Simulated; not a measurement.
# Br2O2Sc2, HSE06: a self-consistent calculation at fixed positions

Program: an electronic-structure code (development build), plane waves with its own PAW datasets. The cell is strained, with displaced atoms. It was generated, and needn't be a real material.

## Input

Lengths are in Å, energies in eV and positions fractional. Keys for the starting density, mixing and convergence are left out.

```yaml
crystal:
  lattice:
    - [3.51012, -0.011607, -0.000235]
    - [-0.012928, 3.947032, 0.00584]
    - [-0.000576, 0.01285, 8.612164]
  atoms:
    - { symbol: Br, position: [0.242777, 0.219949, 0.181908] }
    - { symbol: Br, position: [0.76918, 0.786984, 0.855851] }
    - { symbol: O, position: [0.793784, 0.794267, 0.465402] }
    - { symbol: O, position: [0.259542, 0.28855, 0.535958] }
    - { symbol: Sc, position: [0.787967, 0.291191, 0.375837] }
    - { symbol: Sc, position: [0.270718, 0.800248, 0.602904] }
kpoints:
  mp_grid: { grid: [3, 3, 1], shift: [0, 0, 0] }
magnetization:
  spin_polarized: false
scf:
  occupations: { method: fermi_dirac, width: 0.0448 }
hamiltonian:
  pseudopotentials: { kind: paw }
  xc: hse06
basis:
  ecutwfc: 420
```

## Result

The hybrid ran on the mesh above. Its free energy and density were then corrected to a 5×5×2 mesh, by adding the change that a PBE run showed between the two meshes.

- Free energy: -10988.2458 eV per cell, -1831.3743 eV per atom (its zero depends on the PAW datasets)
- Valence electrons: 48
- k-points at the start of the run: 5
- Spin: not polarised

Electrons near each atom are the smooth valence density's integral over a sphere (radii in Å: Br 1.40, O 0.95, Sc 1.40). The spheres may overlap, only waves up to 11 Å⁻¹ are summed, and the values aren't ionic charges.

| Atom | Electrons |
|---|---|
| Br 1 | 6.29 |
| Br 2 | 6.12 |
| O 3 | 5.80 |
| O 4 | 5.79 |
| Sc 5 | 9.89 |
| Sc 6 | 9.82 |

Long-wave Fourier components of the smooth valence density, as the integral over the cell of the density times exp(-iG·r), in electrons:

| h k l | d, Å | Re | Im |
|---|---|---|---|
| 0 0 1 | 8.612 | -19.9 | -1.64 |
| 0 0 2 | 4.306 | 7.79 | 1.39 |
| 0 1 0 | 3.947 | 2.36 | -0.27 |
| 0 1 1 | 3.592 | -13.0 | 2.37 |
| 0 1 -1 | 3.584 | 13.3 | -1.75 |
| 1 0 0 | 3.510 | 2.46 | -0.33 |
| 1 0 -1 | 3.251 | -5.99 | 3.31 |
| 1 0 1 | 3.250 | 3.72 | -0.31 |
| 0 1 2 | 2.914 | 3.40 | 0.55 |
| 0 1 -2 | 2.905 | -3.14 | 4.81 |
| 0 0 3 | 2.871 | -5.66 | 3.25 |
| 1 0 -2 | 2.721 | 19.1 | -3.48 |
| 1 0 2 | 2.720 | -18.1 | 2.26 |
| 1 -1 0 | 2.631 | 1.53 | -0.40 |

This state isn't known to be the ground state.
